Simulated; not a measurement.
# I6Cs2Pt, a composed functional: a self-consistent calculation at fixed positions

Program: an electronic-structure code (development build), plane waves with its own PAW datasets. The cell matches entry 1530777 of the Crystallography Open Database, at 0.973 times its volume per atom.

## Input

Lengths are in Å, energies in eV and positions fractional. Keys for the starting density, mixing and convergence are left out.

```yaml
crystal:
  lattice:
    - [0.0, 5.627973, 5.627973]
    - [5.627973, 0.0, 5.627973]
    - [5.627973, 5.627973, 0.0]
  atoms:
    - { symbol: I, position: [0.7647, 0.2353, 0.2353] }
    - { symbol: I, position: [0.2353, 0.7647, 0.2353] }
    - { symbol: I, position: [0.2353, 0.7647, 0.7647] }
    - { symbol: I, position: [0.7647, 0.2353, 0.7647] }
    - { symbol: I, position: [0.2353, 0.2353, 0.7647] }
    - { symbol: I, position: [0.7647, 0.7647, 0.2353] }
    - { symbol: Cs, position: [0.25, 0.25, 0.25] }
    - { symbol: Cs, position: [0.75, 0.75, 0.75] }
    - { symbol: Pt, position: [0.0, 0.0, 0.0] }
kpoints:
  mp_grid: { grid: [2, 2, 2], shift: [0, 0, 0] }
magnetization:
  spin_polarized: false
scf:
  occupations: { method: gaussian, width: 0.0185 }
hamiltonian:
  pseudopotentials: { kind: paw }
  xc:
    exchange: pbe
    correlation: pbe
    exx: { coeff: 0.382, omega: 0.137 }
basis:
  ecutwfc: 420
```

## Result

The hybrid ran on the mesh above. Its free energy and density were then corrected to a 3×3×3 mesh, by adding the change that a PBE run showed between the two meshes.

- Free energy: -69011.9991 eV per cell, -7667.9999 eV per atom (its zero depends on the PAW datasets)
- Valence electrons: 138
- k-points at the start of the run: 3
- Spin: not polarised

Electrons near each atom are the smooth valence density's integral over a sphere (radii in Å: I 1.40, Cs 1.40, Pt 1.40). The spheres may overlap, only waves up to 11 Å⁻¹ are summed, and the values aren't ionic charges.

| Atom | Electrons |
|---|---|
| I 1 | 15.13 |
| I 2 | 15.13 |
| I 3 | 15.13 |
| I 4 | 15.13 |
| I 5 | 15.13 |
| I 6 | 15.13 |
| Cs 7 | 6.70 |
| Cs 8 | 6.70 |
| Pt 9 | 17.03 |

Long-wave Fourier components of the smooth valence density, as its integral over the cell times exp(-iG·r), in electrons:

| h k l | d, Å | Re | Im |
|---|---|---|---|
| 0 0 1 | 6.499 | 24.3 | 0.00 |
| 0 1 0 | 6.499 | 24.3 | 0.00 |
| 1 0 0 | 6.499 | 24.3 | 0.00 |
| 1 1 1 | 6.499 | 24.3 | 0.00 |
| 0 1 1 | 5.628 | 31.9 | 0.00 |
| 1 0 1 | 5.628 | 31.9 | 0.00 |
| 1 1 0 | 5.628 | 31.9 | 0.00 |
| 0 1 -1 | 3.980 | -1.70 | 0.00 |
| 1 0 -1 | 3.980 | -1.70 | 0.00 |
| 1 1 2 | 3.980 | -1.70 | 0.00 |
| 1 -1 0 | 3.980 | -1.70 | 0.00 |
| 1 2 1 | 3.980 | -1.70 | 0.00 |
| 2 1 1 | 3.980 | -1.70 | 0.00 |
| 0 1 2 | 3.394 | 9.97 | 0.00 |

This state isn't known to be the ground state.
